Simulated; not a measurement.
# B3Pt9Li3, PBE: a self-consistent calculation at fixed positions

Program: an electronic-structure code (development build), plane waves with its own PAW datasets. The cell is disordered. It was generated, and needn't be a real material.

## Input

Lengths are in Å, energies in eV and positions fractional. Keys for the starting density, mixing and convergence are left out.

```yaml
crystal:
  lattice:
    - [5.629444, -0.047365, -0.344813]
    - [-0.249745, 6.539083, 0.646184]
    - [-0.910829, 0.827509, 6.356166]
  atoms:
    - { symbol: B, position: [0.263827, 0.494339, 0.79729] }
    - { symbol: B, position: [0.773591, 0.360844, 0.528215] }
    - { symbol: B, position: [0.022329, 0.973671, 0.514617] }
    - { symbol: Pt, position: [0.794849, 0.976144, 0.810755] }
    - { symbol: Pt, position: [0.62043, 0.996291, 0.326027] }
    - { symbol: Pt, position: [0.395248, 0.812906, 0.629074] }
    - { symbol: Pt, position: [0.645944, 0.33881, 0.847926] }
    - { symbol: Pt, position: [0.987412, 0.130603, 0.150451] }
    - { symbol: Pt, position: [0.156195, 0.344087, 0.450602] }
    - { symbol: Li, position: [0.463868, 0.796671, 0.028092] }
    - { symbol: Li, position: [0.381343, 0.336233, 0.147046] }
    - { symbol: Li, position: [0.867909, 0.659295, 0.654666] }
    - { symbol: Pt, position: [0.785631, 0.518635, 0.173093] }
    - { symbol: Pt, position: [0.153362, 0.747735, 0.268814] }
    - { symbol: Pt, position: [0.233356, 0.134945, 0.846963] }
kpoints:
  mp_grid: { grid: [3, 3, 3], shift: [0.5, 0.0, 0.5] }
magnetization:
  spin_polarized: false
scf:
  occupations: { method: fermi_dirac }
  lower_state_search: "off"
hamiltonian:
  pseudopotentials: { kind: paw }
  xc: pbe
basis:
  ecutwfc: 420
```

## Result

- Free energy: -113785.1026 eV per cell, -7585.6735 eV per atom (its zero depends on the PAW datasets)
- Energy extrapolated to zero smearing: -113784.9572 eV per cell
- Valence electrons: 180
- k-points at the start of the run: 14
- Spin: not polarised

Electrons near each atom are the smooth valence density's integral over a sphere (radii in Å: B 1.15, Pt 1.40, Li 1.40). The spheres may overlap, only waves up to 11 Å⁻¹ are summed, and the values aren't ionic charges.

| Atom | Electrons |
|---|---|
| B 1 | 2.43 |
| B 2 | 2.36 |
| B 3 | 2.51 |
| Pt 4 | 16.98 |
| Pt 5 | 16.92 |
| Pt 6 | 17.04 |
| Pt 7 | 17.07 |
| Pt 8 | 17.19 |
| Pt 9 | 17.07 |
| Li 10 | 3.24 |
| Li 11 | 3.31 |
| Li 12 | 3.01 |
| Pt 13 | 17.02 |
| Pt 14 | 17.00 |
| Pt 15 | 17.08 |

Long-wave Fourier components of the smooth valence density, as its integral over the cell times exp(-iG·r), in electrons:

| h k l | d, Å | Re | Im |
|---|---|---|---|
| 0 1 0 | 6.401 | 22.3 | -14.2 |
| 0 0 1 | 6.181 | 4.15 | -6.84 |
| 1 0 0 | 5.524 | 9.00 | 2.87 |
| 0 1 1 | 5.045 | 10.9 | -5.37 |
| 1 0 -1 | 4.587 | 3.13 | 43.0 |
| 1 -1 0 | 4.196 | -6.61 | 9.71 |
| 1 1 0 | 4.169 | 2.94 | -12.5 |
| 1 -1 -1 | 4.073 | 16.6 | -35.9 |
| 0 1 -1 | 4.021 | -6.05 | -25.7 |
| 1 0 1 | 3.770 | 5.62 | -2.39 |
| 1 1 -1 | 3.459 | 16.0 | -10.3 |
| 1 1 1 | 3.454 | 17.6 | -1.76 |
| 0 2 0 | 3.200 | 1.54 | 10.1 |
| 0 2 1 | 3.143 | -5.20 | -27.2 |

This state isn't known to be the ground state.
